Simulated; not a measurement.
# PrSn6Nb6, PBE: a self-consistent calculation at fixed positions

Program: an electronic-structure code (development build), plane waves with its own PAW datasets. The cell is disordered. It was generated, and needn't be a real material.

## Input

Lengths are in Å, energies in eV and positions fractional. Keys for the starting density, mixing and convergence are left out.

```yaml
crystal:
  lattice:
    - [6.49998, 0.597849, 0.619643]
    - [-0.098575, 6.793327, -0.2367]
    - [0.03408, -0.056144, 7.169046]
  atoms:
    - { symbol: Pr, position: [0.663699, 0.145259, 0.943596] }
    - { symbol: Sn, position: [0.148255, 0.207333, 0.796651] }
    - { symbol: Sn, position: [0.811317, 0.846421, 0.398866] }
    - { symbol: Sn, position: [0.669942, 0.68812, 0.965697] }
    - { symbol: Sn, position: [0.201679, 0.594733, 0.011045] }
    - { symbol: Sn, position: [0.067588, 0.992433, 0.10269] }
    - { symbol: Sn, position: [0.847141, 0.434828, 0.657448] }
    - { symbol: Nb, position: [0.01274, 0.819006, 0.735289] }
    - { symbol: Nb, position: [0.504714, 0.157486, 0.528109] }
    - { symbol: Nb, position: [0.185163, 0.427715, 0.370828] }
    - { symbol: Nb, position: [0.392071, 0.810546, 0.291799] }
    - { symbol: Nb, position: [0.705936, 0.459559, 0.290724] }
    - { symbol: Nb, position: [0.437766, 0.610146, 0.654483] }
kpoints:
  mp_grid: { grid: [3, 3, 3], shift: [0.0, 0.0, 0.0] }
magnetization:
  spin_polarized: false
scf:
  occupations: { method: fermi_dirac }
  lower_state_search: "off"
hamiltonian:
  pseudopotentials: { kind: paw }
  xc: pbe
basis:
  ecutwfc: 420
```

## Result

- Free energy: -70387.1142 eV per cell, -5414.3934 eV per atom (its zero depends on the PAW datasets)
- Energy extrapolated to zero smearing: -70386.6995 eV per cell
- Valence electrons: 175
- k-points at the start of the run: 14
- Spin: not polarised

Electrons near each atom are the smooth valence density's integral over a sphere (radii in Å: Pr 1.40, Sn 1.40, Nb 1.40). The spheres may overlap, only waves up to 11 Å⁻¹ are summed, and the values aren't ionic charges.

| Atom | Electrons |
|---|---|
| Pr 1 | 10.48 |
| Sn 2 | 12.42 |
| Sn 3 | 12.37 |
| Sn 4 | 12.48 |
| Sn 5 | 12.43 |
| Sn 6 | 12.46 |
| Sn 7 | 12.53 |
| Nb 8 | 11.29 |
| Nb 9 | 11.18 |
| Nb 10 | 11.09 |
| Nb 11 | 11.23 |
| Nb 12 | 11.22 |
| Nb 13 | 11.19 |

Long-wave Fourier components of the smooth valence density, as its integral over the cell times exp(-iG·r), in electrons:

| h k l | d, Å | Re | Im |
|---|---|---|---|
| 0 0 1 | 7.125 | -0.95 | 5.49 |
| 0 1 0 | 6.771 | -11.6 | 14.5 |
| 1 0 0 | 6.505 | 4.68 | 3.32 |
| 1 0 1 | 5.068 | 10.3 | 2.31 |
| 0 1 -1 | 5.037 | -2.61 | 10.4 |
| 1 1 0 | 4.886 | 4.39 | -1.34 |
| 0 1 1 | 4.790 | 19.2 | 3.54 |
| 1 0 -1 | 4.577 | 11.3 | -13.5 |
| 1 -1 0 | 4.518 | 9.26 | 0.99 |
| 1 1 1 | 4.107 | 13.1 | -6.35 |
| 1 -1 1 | 4.010 | 9.80 | 8.30 |
| 1 1 -1 | 3.956 | 12.3 | -2.22 |
| 1 -1 -1 | 3.647 | 1.04 | 2.26 |
| 0 0 2 | 3.563 | -0.67 | 8.04 |

This state isn't known to be the ground state.
